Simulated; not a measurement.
# Se2Bi2S4Sb2Be2Na2, a composed functional: a self-consistent calculation at fixed positions

Program: an electronic-structure code (development build), plane waves with its own PAW datasets. The cell is a stack of two films. It was generated, and needn't be a real material.

## Input

Lengths are in Å, energies in eV and positions fractional. Keys for the starting density, mixing and convergence are left out.

```yaml
crystal:
  lattice:
    - [3.98217, 0.062634, 0.046472]
    - [-2.045322, -3.538948, -0.048521]
    - [0.257965, 0.162071, 22.394156]
  atoms:
    - { symbol: Se, position: [0.721426, 0.661541, 0.101502] }
    - { symbol: Se, position: [0.075271, 0.328633, 0.38541] }
    - { symbol: Bi, position: [0.41817, 0.999984, 0.238751] }
    - { symbol: Bi, position: [0.730936, 0.674056, 0.522787] }
    - { symbol: S, position: [0.416083, 0.993037, 0.042385] }
    - { symbol: S, position: [0.750344, 0.674506, 0.320574] }
    - { symbol: S, position: [0.081533, 0.340766, 0.163679] }
    - { symbol: S, position: [0.39104, 0.995081, 0.444151] }
    - { symbol: Sb, position: [0.853274, 0.373056, 0.830389] }
    - { symbol: Sb, position: [0.516723, 0.717638, 0.628349] }
    - { symbol: Be, position: [0.835956, 0.372118, 0.627244] }
    - { symbol: Be, position: [0.498033, 0.711712, 0.831692] }
    - { symbol: Na, position: [0.181549, 0.047818, 0.73042] }
    - { symbol: Na, position: [0.184094, 0.045834, 0.934124] }
kpoints:
  mp_grid: { grid: [5, 5, 1], shift: [0.0, 0.0, 0.5] }
magnetization:
  spin_polarized: false
scf:
  occupations: { method: fermi_dirac }
  lower_state_search: "off"
hamiltonian:
  pseudopotentials: { kind: paw }
  xc: { exchange: rpw86, correlation: lyp }
basis:
  ecutwfc: 420
```

## Result

- Free energy: -55847.3830 eV per cell, -3989.0988 eV per atom (its zero depends on the PAW datasets)
- Energy extrapolated to zero smearing: -55847.2969 eV per cell
- Valence electrons: 138
- k-points at the start of the run: 13
- Spin: not polarised

Electrons near each atom are the smooth valence density's integral over a sphere (radii in Å: Se 1.40, Bi 1.40, S 1.32, Sb 1.40, Be 1.31, Na 1.40). The spheres may overlap, only waves up to 11 Å⁻¹ are summed, and the values aren't ionic charges.

| Atom | Electrons |
|---|---|
| Se 1 | 14.73 |
| Se 2 | 14.80 |
| Bi 3 | 12.70 |
| Bi 4 | 12.95 |
| S 5 | 5.14 |
| S 6 | 5.21 |
| S 7 | 5.29 |
| S 8 | 5.21 |
| Sb 9 | 13.45 |
| Sb 10 | 13.57 |
| Be 11 | 2.14 |
| Be 12 | 2.12 |
| Na 13 | 8.28 |
| Na 14 | 8.26 |

Long-wave Fourier components of the smooth valence density, as its integral over the cell times exp(-iG·r), in electrons:

| h k l | d, Å | Re | Im |
|---|---|---|---|
| 0 0 1 | 22.388 | -8.53 | -7.32 |
| 0 0 2 | 11.194 | -2.67 | -3.44 |
| 0 0 3 | 7.463 | -8.68 | -5.92 |
| 0 0 4 | 5.597 | -17.7 | -7.52 |
| 0 0 5 | 4.478 | 1.78 | -6.10 |
| 0 0 6 | 3.731 | -9.69 | -1.18 |
| 1 -1 0 | 3.508 | 10.1 | -3.60 |
| 0 1 0 | 3.506 | -0.10 | 6.83 |
| 1 -1 1 | 3.480 | -1.86 | -16.4 |
| 0 1 -1 | 3.471 | 7.40 | -5.61 |
| 0 1 1 | 3.457 | 7.59 | -5.89 |
| 1 -1 -1 | 3.452 | -6.97 | -19.1 |
| 1 0 0 | 3.416 | -1.38 | 5.56 |
| 1 0 1 | 3.384 | 2.15 | 2.72 |

This state isn't known to be the ground state.
